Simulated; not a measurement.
# NOCH4, a composed functional: a self-consistent calculation at fixed positions

Program: an electronic-structure code (development build), plane waves with its own PAW datasets. The system is an isolated atom, molecule or cluster in a periodic box.

## Input

Lengths are in Å, energies in eV and positions fractional. Keys for the starting density, mixing and convergence are left out.

```yaml
crystal:
  lattice:
    - [12.505706, 0.0, 0.0]
    - [0.0, 12.300999, 0.0]
    - [0.0, 0.0, 12.046272]
  atoms:
    - { symbol: "N", position: [0.545392541, 0.531526561, 0.403473793] }
    - { symbol: O, position: [0.44352835, 0.482783718, 0.437652926] }
    - { symbol: C, position: [0.467284498, 0.447133015, 0.545700741], spin: 1.0 }
    - { symbol: H, position: [0.555938314, 0.595789857, 0.45155582] }
    - { symbol: H, position: [0.597645458, 0.475340415, 0.403746985] }
    - { symbol: H, position: [0.48624601, 0.515589097, 0.596526207] }
    - { symbol: H, position: [0.402354542, 0.404210143, 0.575502015] }
kpoints:
  mp_grid: { grid: [1, 1, 1], shift: [0.0, 0.0, 0.0] }
magnetization:
  spin_polarized: true
scf:
  occupations: { method: gaussian, width: 0.0546 }
hamiltonian:
  pseudopotentials: { kind: paw }
  xc: { exchange: r2scan, correlation: pbesol }
basis:
  ecutwfc: 500
```

## Result

- Free energy: -1268.6741 eV per cell, -181.2392 eV per atom (its zero depends on the PAW datasets)
- Energy extrapolated to zero smearing: -1268.6741 eV per cell
- Valence electrons: 19
- k-points at the start of the run: 1
- Spin: collinear
- Total spin moment of the cell: about 1.0 μB

Electrons near each atom are the smooth valence density's integral over a sphere (radii in Å: N 1.02, O 0.95, C 1.06, H 0.66). The spheres may overlap, only waves up to 11 Å⁻¹ are summed, and the values aren't ionic charges. The spin moments are the program's own, from other spheres that don't overlap.

| Atom | Electrons | Spin moment, μB |
|---|---|---|
| N 1 | 5.51 | 0.01 |
| O 2 | 5.88 | 0.09 |
| C 3 | 4.53 | 0.15 |
| H 4 | 1.03 | 0.00 |
| H 5 | 1.10 | 0.00 |
| H 6 | 0.92 | 0.01 |
| H 7 | 0.96 | 0.00 |

Long-wave Fourier components of the smooth valence density, as its integral over the cell times exp(-iG·r), in electrons:

| h k l | d, Å | Re | Im |
|---|---|---|---|
| 1 0 0 | 12.506 | -17.5 | -1.31 |
| 0 1 0 | 12.301 | -17.8 | -1.01 |
| 0 0 1 | 12.046 | -16.4 | -3.91 |
| 1 1 0 | 8.770 | 15.3 | 2.09 |
| 1 -1 0 | 8.770 | 17.5 | 0.34 |
| 1 0 1 | 8.676 | 16.0 | 4.94 |
| 1 0 -1 | 8.676 | 14.3 | -2.20 |
| 0 1 1 | 8.607 | 16.4 | 4.87 |
| 0 1 -1 | 8.607 | 14.5 | -2.80 |
| 1 1 1 | 7.090 | -14.8 | -5.61 |
| 1 1 -1 | 7.090 | -11.6 | 1.23 |
| 1 -1 1 | 7.090 | -15.0 | -3.95 |
| 1 -1 -1 | 7.090 | -15.3 | 3.21 |
| 2 0 0 | 6.253 | 13.5 | 2.27 |

This state isn't known to be the ground state.
